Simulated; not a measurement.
# S6Ir2, r2SCAN: a self-consistent calculation at fixed positions

Program: an electronic-structure code (development build), plane waves with its own PAW datasets. The cell is a crystal's, with a point defect. It was generated, and needn't be a real material.

## Input

Lengths are in Å, energies in eV and positions fractional. Keys for the starting density, mixing and convergence are left out.

```yaml
crystal:
  lattice:
    - [6.579156, -0.007125, 0.020783]
    - [-3.295749, 5.650021, -0.000853]
    - [0.011864, 0.006288, 3.752281]
  atoms:
    - { symbol: S, position: [0.399994, 0.306149, 0.293026] }
    - { symbol: S, position: [0.115669, 0.403229, 0.735871] }
    - { symbol: S, position: [0.657877, 0.055259, 0.203013] }
    - { symbol: S, position: [0.615657, 0.672192, 0.704927] }
    - { symbol: Ir, position: [0.884195, 0.634465, 0.275725] }
    - { symbol: S, position: [0.285031, 0.884621, 0.727787] }
    - { symbol: S, position: [0.301483, 0.649778, 0.218237] }
    - { symbol: Ir, position: [0.663387, 0.342825, 0.757703] }
kpoints:
  mp_grid: { grid: [3, 3, 5], shift: [0.0, 0.0, 0.0] }
magnetization:
  spin_polarized: false
scf:
  occupations: { method: methfessel_paxton, width: 0.1843 }
  lower_state_search: "off"
hamiltonian:
  pseudopotentials: { kind: paw }
  xc: r2scan
basis:
  ecutwfc: 500
```

## Result

- Free energy: -29324.4028 eV per cell, -3665.5503 eV per atom (its zero depends on the PAW datasets)
- Energy extrapolated to zero smearing: -29324.4014 eV per cell
- Valence electrons: 70
- k-points at the start of the run: 23
- Spin: not polarised

Electrons near each atom are the smooth valence density's integral over a sphere (radii in Å: S 1.32, Ir 1.40). The spheres may overlap, only waves up to 11 Å⁻¹ are summed, and the values aren't ionic charges.

| Atom | Electrons |
|---|---|
| S 1 | 5.26 |
| S 2 | 5.21 |
| S 3 | 5.17 |
| S 4 | 5.34 |
| Ir 5 | 15.85 |
| S 6 | 5.17 |
| S 7 | 5.32 |
| Ir 8 | 16.11 |

Long-wave Fourier components of the smooth valence density, as its integral over the cell times exp(-iG·r), in electrons:

| h k l | d, Å | Re | Im |
|---|---|---|---|
| 1 -1 0 | 5.690 | -9.16 | -20.0 |
| 1 0 0 | 5.679 | -5.46 | 14.1 |
| 0 1 0 | 5.646 | -19.9 | 1.07 |
| 0 0 1 | 3.752 | -2.36 | 0.28 |
| 2 -1 0 | 3.289 | 15.0 | -2.79 |
| 1 -2 0 | 3.270 | -0.95 | 7.00 |
| 1 1 0 | 3.264 | -0.88 | 2.14 |
| 1 0 1 | 3.141 | -2.15 | -9.09 |
| 1 -1 1 | 3.138 | -2.71 | -1.04 |
| 0 1 1 | 3.130 | 14.2 | -1.98 |
| 1 -1 -1 | 3.127 | -1.40 | 5.60 |
| 1 0 -1 | 3.120 | -0.04 | 8.93 |
| 0 1 -1 | 3.120 | -10.6 | -1.27 |
| 2 -2 0 | 2.845 | -14.1 | 3.46 |

This state isn't known to be the ground state.
